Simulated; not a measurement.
# Ir2P, PBE: a self-consistent calculation at fixed positions

Program: an electronic-structure code (development build), plane waves with its own PAW datasets. The cell is a known structure type with other elements put in, then strained and with its atoms displaced. It was generated, and needn't be a real material.

## Input

Lengths are in Å, energies in eV and positions fractional. Keys for the starting density, mixing and convergence are left out.

```yaml
crystal:
  lattice:
    - [-0.089556, 2.689522, 2.713321]
    - [2.604343, -0.112301, 2.736066]
    - [2.58623, 2.694154, -0.094188]
  atoms:
    - { symbol: Ir, position: [0.296032, 0.268091, 0.23051] }
    - { symbol: Ir, position: [0.763419, 0.751433, 0.720057] }
    - { symbol: P, position: [0.010122, 0.997846, 0.004152] }
kpoints:
  mp_grid: { grid: [6, 6, 6], shift: [0.0, 0.0, 0.0] }
magnetization:
  spin_polarized: false
scf:
  occupations: { method: fermi_dirac }
  lower_state_search: "off"
hamiltonian:
  pseudopotentials: { kind: paw }
  xc: pbe
basis:
  ecutwfc: 420
```

## Result

- Free energy: -24626.8140 eV per cell, -8208.9380 eV per atom (its zero depends on the PAW datasets)
- Energy extrapolated to zero smearing: -24626.7952 eV per cell
- Valence electrons: 39
- k-points at the start of the run: 112
- Spin: not polarised

Electrons near each atom are the smooth valence density's integral over a sphere (radii in Å: Ir 1.40, P 1.39). The spheres may overlap, only waves up to 11 Å⁻¹ are summed, and the values aren't ionic charges.

| Atom | Electrons |
|---|---|
| Ir 1 | 16.58 |
| Ir 2 | 16.57 |
| P 3 | 6.12 |

Long-wave Fourier components of the smooth valence density, as its integral over the cell times exp(-iG·r), in electrons:

| h k l | d, Å | Re | Im |
|---|---|---|---|
| 0 1 0 | 3.195 | 0.88 | 0.09 |
| 0 0 1 | 3.165 | 1.26 | -0.16 |
| 1 0 0 | 3.165 | -0.18 | 0.28 |
| 1 1 1 | 3.025 | 5.50 | -0.48 |
| 1 1 0 | 2.769 | -16.1 | 4.42 |
| 1 0 1 | 2.744 | -16.5 | 0.43 |
| 0 1 1 | 2.638 | -15.9 | -1.66 |
| 0 1 -1 | 1.993 | 11.3 | -2.40 |
| 1 -1 0 | 1.942 | 10.9 | -1.36 |
| 1 0 -1 | 1.937 | 10.3 | -3.57 |
| 2 1 1 | 1.909 | 9.77 | -2.77 |
| 1 2 1 | 1.884 | 9.89 | -1.52 |
| 1 1 2 | 1.864 | 9.79 | 0.58 |
| 1 1 -1 | 1.688 | -1.01 | 0.42 |

This state isn't known to be the ground state.
